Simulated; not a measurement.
# Fe2Ge2Pr, PBE: a self-consistent calculation at fixed positions

Program: an electronic-structure code (development build), plane waves with its own PAW datasets. The cell is strained, with displaced atoms. It was generated, and needn't be a real material.

## Input

Lengths are in Å, energies in eV and positions fractional. Keys for the starting density, mixing and convergence are left out.

```yaml
crystal:
  lattice:
    - [0.024465, 3.985435, 0.014082]
    - [3.924897, 0.024465, -0.019919]
    - [2.00032, 1.986824, -5.072901]
  atoms:
    - { symbol: Fe, position: [0.753813, 0.237167, 0.467896] }
    - { symbol: Fe, position: [0.234709, 0.783824, 0.492766] }
    - { symbol: Ge, position: [0.360061, 0.346835, 0.282913] }
    - { symbol: Ge, position: [0.647193, 0.650266, 0.727736] }
    - { symbol: Pr, position: [0.997538, 0.02715, 0.016752] }
kpoints:
  mp_grid: { grid: [5, 5, 4], shift: [0.0, 0.5, 0.5] }
magnetization:
  spin_polarized: false
scf:
  occupations: { method: fermi_dirac }
  lower_state_search: "off"
hamiltonian:
  pseudopotentials: { kind: paw }
  xc: pbe
basis:
  ecutwfc: 420
```

## Result

- Free energy: -24486.3999 eV per cell, -4897.2800 eV per atom (its zero depends on the PAW datasets)
- Energy extrapolated to zero smearing: -24486.1931 eV per cell
- Valence electrons: 73
- k-points at the start of the run: 50
- Spin: not polarised

Electrons near each atom are the smooth valence density's integral over a sphere (radii in Å: Fe 1.40, Ge 1.40, Pr 1.40). The spheres may overlap, only waves up to 11 Å⁻¹ are summed, and the values aren't ionic charges.

| Atom | Electrons |
|---|---|
| Fe 1 | 16.33 |
| Fe 2 | 16.35 |
| Ge 3 | 13.86 |
| Ge 4 | 13.46 |
| Pr 5 | 10.51 |

Long-wave Fourier components of the smooth valence density, as the integral over the cell of the density times exp(-iG·r), in electrons:

| h k l | d, Å | Re | Im |
|---|---|---|---|
| 0 0 1 | 5.070 | -22.8 | -4.35 |
| 1 0 0 | 3.718 | -4.56 | 0.47 |
| 1 0 1 | 3.700 | -6.65 | 0.23 |
| 0 1 1 | 3.673 | -13.9 | -1.96 |
| 0 1 0 | 3.647 | -1.64 | -1.60 |
| 1 1 1 | 2.814 | 1.65 | -4.25 |
| 1 -1 0 | 2.779 | 1.96 | -1.88 |
| 1 0 -1 | 2.587 | 17.0 | 0.95 |
| 0 1 2 | 2.574 | 24.6 | -1.32 |
| 1 0 2 | 2.568 | 17.2 | -2.76 |
| 0 1 -1 | 2.548 | 18.6 | 0.68 |
| 0 0 2 | 2.535 | 7.22 | 5.21 |
| 1 1 2 | 2.463 | 21.7 | 2.92 |
| 1 1 0 | 2.458 | 19.1 | -1.13 |

This state isn't known to be the ground state. Spin polarisation was switched off, and a magnetic state may lie much lower.
